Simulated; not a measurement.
# P4W2, PBE +U: a self-consistent calculation at fixed positions

Program: an electronic-structure code (development build), plane waves with its own PAW datasets. The cell is a slab in vacuum. It was generated, and needn't be a real material.

## Input

Lengths are in Å, energies in eV and positions fractional. Keys for the starting density, mixing and convergence are left out.

```yaml
crystal:
  lattice:
    - [5.03038, 0.0, 0.0]
    - [0.049773, 3.228783, 0.0]
    - [0.0, 0.0, 15.182547]
  atoms:
    - { symbol: P, position: [0.87175, 0.858904, 0.317602] }
    - { symbol: P, position: [0.376101, 0.849739, 0.21413] }
    - { symbol: P, position: [0.199109, 0.356296, 0.041882] }
    - { symbol: P, position: [0.694741, 0.853509, 0.1143] }
    - { symbol: W, position: [0.001458, 0.359645, 0.196291] }
    - { symbol: W, position: [0.49418, 0.37167, 0.333171] }
  symmetry: { detect: false, time_reversal: true }
kpoints:
  mp_grid: { grid: [4, 6, 1], shift: [0.0, 0.0, 0.0] }
magnetization:
  spin_polarized: true
scf:
  occupations: { method: fermi_dirac }
  lower_state_search: "off"
hamiltonian:
  pseudopotentials: { kind: paw }
  xc: pbe
  hubbard:
    projectors: all-electron-ortho-atomic
    sites: [{ species: W, l: d, u_eff: 3.51 }]
basis:
  ecutwfc: 420
```

## Result

- Free energy: -23781.0112 eV per cell, -3963.5019 eV per atom (its zero depends on the PAW datasets)
- Energy extrapolated to zero smearing: -23780.9524 eV per cell
- Valence electrons: 48
- k-points at the start of the run: 14
- Spin: collinear
- Total spin moment of the cell: about 2.2 μB

Electrons near each atom are the smooth valence density's integral over a sphere (radii in Å: P 1.39, W 1.40). The spheres may overlap, only waves up to 11 Å⁻¹ are summed, and the values aren't ionic charges. The spin moments are the program's own, from other spheres that don't overlap.

| Atom | Electrons | Spin moment, μB |
|---|---|---|
| P 1 | 4.74 | -0.12 |
| P 2 | 5.07 | -0.07 |
| P 3 | 4.00 | -0.02 |
| P 4 | 4.56 | -0.01 |
| W 5 | 12.58 | -0.17 |
| W 6 | 12.33 | 1.61 |

Long-wave Fourier components of the smooth valence density, as its integral over the cell times exp(-iG·r), in electrons:

| h k l | d, Å | Re | Im |
|---|---|---|---|
| 0 0 1 | 15.182 | 5.10 | -38.0 |
| 0 0 2 | 7.591 | -18.4 | -2.01 |
| 0 0 3 | 5.061 | 3.30 | 4.32 |
| 1 0 0 | 5.030 | -0.04 | -0.39 |
| 1 0 1 | 4.775 | 8.11 | -2.27 |
| 1 0 -1 | 4.775 | 6.59 | -1.84 |
| 1 0 2 | 4.193 | -2.44 | -12.9 |
| 1 0 -2 | 4.193 | -0.55 | 10.3 |
| 0 0 4 | 3.796 | -2.44 | -2.52 |
| 1 0 3 | 3.567 | -11.3 | 3.41 |
| 1 0 -3 | 3.567 | -13.7 | -3.98 |
| 0 1 0 | 3.229 | -7.95 | -8.42 |
| 0 1 1 | 3.158 | -6.40 | 6.78 |
| 0 1 -1 | 3.158 | 7.39 | -6.36 |

This state isn't known to be the ground state.
